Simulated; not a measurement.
# Se4Mo2, r2SCAN0: a self-consistent calculation at fixed positions

Program: an electronic-structure code (development build), plane waves with its own PAW datasets. The cell matches entry 2310945 of the Crystallography Open Database, at 1.029 times its volume per atom.

## Input

Lengths are in Å, energies in eV and positions fractional. Keys for the starting density, mixing and convergence are left out.

```yaml
crystal:
  lattice:
    - [1.659566, 2.874451, 0.0]
    - [-1.659566, 2.874451, 0.0]
    - [0.0, 0.0, 13.022141]
  atoms:
    - { symbol: Se, position: [0.3333, 0.3334, 0.625] }
    - { symbol: Se, position: [0.6666, 0.6667, 0.125] }
    - { symbol: Se, position: [0.3333, 0.3334, 0.875] }
    - { symbol: Se, position: [0.6667, 0.6667, 0.375] }
    - { symbol: Mo, position: [0.3333, 0.3334, 0.25] }
    - { symbol: Mo, position: [0.6666, 0.6667, 0.75] }
kpoints:
  mp_grid: { grid: [4, 4, 1], shift: [0, 0, 0] }
magnetization:
  spin_polarized: false
scf:
  occupations: { method: fermi_dirac }
hamiltonian:
  pseudopotentials: { kind: paw }
  xc: r2scan0
basis:
  ecutwfc: 500
```

## Result

The hybrid ran on the mesh above. Its free energy and density were then corrected to a 6×6×2 mesh, by adding the change that an r2SCAN run showed between the two meshes.

- Free energy: -31846.8941 eV per cell, -5307.8157 eV per atom (its zero depends on the PAW datasets)
- Valence electrons: 92
- k-points at the start of the run: 10
- Spin: not polarised

Electrons near each atom are the smooth valence density's integral over a sphere (radii in Å: Se 1.40, Mo 1.40). The spheres may overlap, only waves up to 11 Å⁻¹ are summed, and the values aren't ionic charges.

| Atom | Electrons |
|---|---|
| Se 1 | 15.22 |
| Se 2 | 15.22 |
| Se 3 | 15.22 |
| Se 4 | 15.22 |
| Mo 5 | 12.81 |
| Mo 6 | 12.81 |

Long-wave Fourier components of the smooth valence density, as its integral over the cell times exp(-iG·r), in electrons:

| h k l | d, Å | Re | Im |
|---|---|---|---|
| 0 0 2 | 6.511 | -24.1 | 0.00 |
| 0 0 4 | 3.256 | -29.0 | 0.00 |
| 0 1 0 | 2.874 | -28.6 | 0.01 |
| 1 0 0 | 2.874 | -28.5 | -0.01 |
| 1 1 0 | 2.874 | -28.5 | 0.00 |
| 0 1 1 | 2.807 | 13.2 | 0.00 |
| 0 1 -1 | 2.807 | -13.2 | 0.00 |
| 1 0 1 | 2.807 | 13.2 | 0.00 |
| 1 0 -1 | 2.807 | -13.2 | 0.00 |
| 1 1 1 | 2.807 | -13.2 | 0.00 |
| 1 1 -1 | 2.807 | 13.2 | -0.01 |
| 0 1 2 | 2.630 | 6.51 | 0.00 |
| 0 1 -2 | 2.630 | 6.51 | 0.00 |
| 1 0 2 | 2.630 | 6.51 | 0.01 |

This state isn't known to be the ground state.
